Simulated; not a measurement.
# Au4Ba2P8, r2SCAN: a self-consistent calculation at fixed positions

Program: an electronic-structure code (development build), plane waves with its own PAW datasets. The cell matches entry 4335202 of the Crystallography Open Database, at 1.025 times its volume per atom.

## Input

Lengths are in Å, energies in eV and positions fractional. Keys for the starting density, mixing and convergence are left out.

```yaml
crystal:
  lattice:
    - [-3.285206, 4.469768, 0.0]
    - [3.285206, 0.0, 11.011347]
    - [3.285206, 4.469768, 0.0]
  atoms:
    - { symbol: Au, position: [0.28814, 0.57628, 0.96186] }
    - { symbol: Au, position: [0.96186, 0.92372, 0.28814] }
    - { symbol: Au, position: [0.71186, 0.42372, 0.03814] }
    - { symbol: Au, position: [0.03814, 0.07628, 0.71186] }
    - { symbol: Ba, position: [0.125, 0.25, 0.125] }
    - { symbol: Ba, position: [0.875, 0.75, 0.875] }
    - { symbol: P, position: [0.11932, 0.59446, 0.39906] }
    - { symbol: P, position: [0.47514, 0.59446, 0.50648] }
    - { symbol: P, position: [0.50648, 0.90554, 0.47514] }
    - { symbol: P, position: [0.39906, 0.90554, 0.11932] }
    - { symbol: P, position: [0.88068, 0.40554, 0.60094] }
    - { symbol: P, position: [0.52486, 0.40554, 0.49352] }
    - { symbol: P, position: [0.49352, 0.09446, 0.52486] }
    - { symbol: P, position: [0.60094, 0.09446, 0.88068] }
kpoints:
  mp_grid: { grid: [4, 2, 4], shift: [0.5, 0.0, 0.5] }
magnetization:
  spin_polarized: false
scf:
  occupations: { method: methfessel_paxton, width: 0.0154 }
  lower_state_search: "off"
hamiltonian:
  pseudopotentials: { kind: paw }
  xc: r2scan
basis:
  ecutwfc: 500
```

## Result

- Free energy: -70664.3776 eV per cell, -5047.4555 eV per atom (its zero depends on the PAW datasets)
- Energy extrapolated to zero smearing: -70664.3776 eV per cell
- Valence electrons: 136
- k-points at the start of the run: 12
- Spin: not polarised

Electrons near each atom are the smooth valence density's integral over a sphere (radii in Å: Au 1.40, Ba 1.40, P 1.39). The spheres may overlap, only waves up to 11 Å⁻¹ are summed, and the values aren't ionic charges.

| Atom | Electrons |
|---|---|
| Au 1 | 17.99 |
| Au 2 | 17.99 |
| Au 3 | 17.99 |
| Au 4 | 17.99 |
| Ba 5 | 7.31 |
| Ba 6 | 7.31 |
| P 7 | 4.75 |
| P 8 | 4.75 |
| P 9 | 4.75 |
| P 10 | 4.75 |
| P 11 | 4.75 |
| P 12 | 4.75 |
| P 13 | 4.75 |
| P 14 | 4.75 |

Long-wave Fourier components of the smooth valence density, as its integral over the cell times exp(-iG·r), in electrons:

| h k l | d, Å | Re | Im |
|---|---|---|---|
| 0 2 0 | 5.506 | 34.7 | 0.00 |
| 0 0 1 | 5.148 | 18.0 | 0.00 |
| 0 1 1 | 5.148 | -18.0 | 0.00 |
| 1 0 0 | 5.148 | 18.0 | 0.00 |
| 1 -1 0 | 5.148 | 18.0 | 0.00 |
| 0 1 -1 | 4.294 | -31.0 | 0.00 |
| 0 2 1 | 4.294 | 31.0 | 0.00 |
| 1 1 0 | 4.294 | 31.0 | 0.00 |
| 1 -2 0 | 4.294 | 31.0 | 0.00 |
| 1 1 1 | 4.142 | 14.9 | 0.00 |
| 1 -1 1 | 4.142 | -14.9 | 0.00 |
| 0 2 -1 | 3.386 | -24.9 | 0.00 |
| 0 3 1 | 3.386 | 24.9 | 0.00 |
| 1 2 0 | 3.386 | -24.9 | 0.00 |

This state isn't known to be the ground state.
